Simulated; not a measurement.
# Mg6N2F6, LDA: a self-consistent calculation at fixed positions

Program: an electronic-structure code (development build), plane waves with its own PAW datasets. The cell is strained, with displaced atoms. It was generated, and needn't be a real material.

## Input

Lengths are in Å, energies in eV and positions fractional. Keys for the starting density, mixing and convergence are left out.

```yaml
crystal:
  lattice:
    - [8.913262, -0.052508, -0.013371]
    - [-0.026254, 4.205882, -0.05316]
    - [-0.006685, -0.05316, 4.215704]
  atoms:
    - { symbol: Mg, position: [0.995209, 0.500875, 0.521307] }
    - { symbol: Mg, position: [0.49349, 0.511928, 0.478995] }
    - { symbol: Mg, position: [0.256295, 0.013955, 0.476735] }
    - { symbol: Mg, position: [0.754906, 0.961022, 0.472553] }
    - { symbol: Mg, position: [0.271207, 0.55716, 0.993762] }
    - { symbol: Mg, position: [0.75261, 0.46029, 0.059841] }
    - { symbol: "N", position: [0.226583, 0.528589, 0.481926] }
    - { symbol: "N", position: [0.761552, 0.468221, 0.519748] }
    - { symbol: F, position: [0.252176, 0.96959, 0.021432] }
    - { symbol: F, position: [0.758128, 0.04281, 0.909237] }
    - { symbol: F, position: [0.026617, 0.499917, 0.014192] }
    - { symbol: F, position: [0.515235, 0.461546, 0.020576] }
    - { symbol: F, position: [0.974276, 0.008484, 0.416819] }
    - { symbol: F, position: [0.523353, 0.986443, 0.511405] }
kpoints:
  mp_grid: { grid: [2, 4, 4], shift: [0.0, 0.0, 0.5] }
magnetization:
  spin_polarized: false
scf:
  occupations: { method: fermi_dirac, width: 0.065 }
  lower_state_search: "off"
hamiltonian:
  pseudopotentials: { kind: paw }
  xc: lda
basis:
  ecutwfc: 420
```

## Result

- Free energy: -16936.7042 eV per cell, -1209.7646 eV per atom (its zero depends on the PAW datasets)
- Energy extrapolated to zero smearing: -16936.7042 eV per cell
- Valence electrons: 112
- k-points at the start of the run: 16
- Spin: not polarised

Electrons near each atom are the smooth valence density's integral over a sphere (radii in Å: Mg 1.40, N 1.02, F 0.96). The spheres may overlap, only waves up to 11 Å⁻¹ are summed, and the values aren't ionic charges.

| Atom | Electrons |
|---|---|
| Mg 1 | 9.54 |
| Mg 2 | 9.41 |
| Mg 3 | 9.50 |
| Mg 4 | 9.99 |
| Mg 5 | 10.01 |
| Mg 6 | 9.83 |
| N 7 | 4.87 |
| N 8 | 4.92 |
| F 9 | 6.78 |
| F 10 | 6.77 |
| F 11 | 6.71 |
| F 12 | 6.72 |
| F 13 | 6.72 |
| F 14 | 6.71 |

Long-wave Fourier components of the smooth valence density, as its integral over the cell times exp(-iG·r), in electrons:

| h k l | d, Å | Re | Im |
|---|---|---|---|
| 1 0 0 | 8.913 | 0.21 | 1.74 |
| 2 0 0 | 4.456 | -13.3 | 1.78 |
| 0 0 1 | 4.215 | -12.9 | -6.67 |
| 0 1 0 | 4.205 | -12.0 | 0.89 |
| 1 -1 0 | 3.821 | -6.67 | 2.08 |
| 1 0 -1 | 3.815 | 0.64 | -2.47 |
| 1 0 1 | 3.805 | -2.18 | -4.62 |
| 1 1 0 | 3.785 | 6.52 | 1.48 |
| 2 -1 0 | 3.077 | -18.2 | 4.09 |
| 2 0 -1 | 3.067 | -16.2 | -0.55 |
| 2 0 1 | 3.057 | -15.3 | -2.68 |
| 2 1 0 | 3.040 | -18.8 | 0.36 |
| 0 1 -1 | 3.015 | -17.0 | -3.49 |
| 3 0 0 | 2.971 | -0.71 | 2.81 |

This state isn't known to be the ground state.
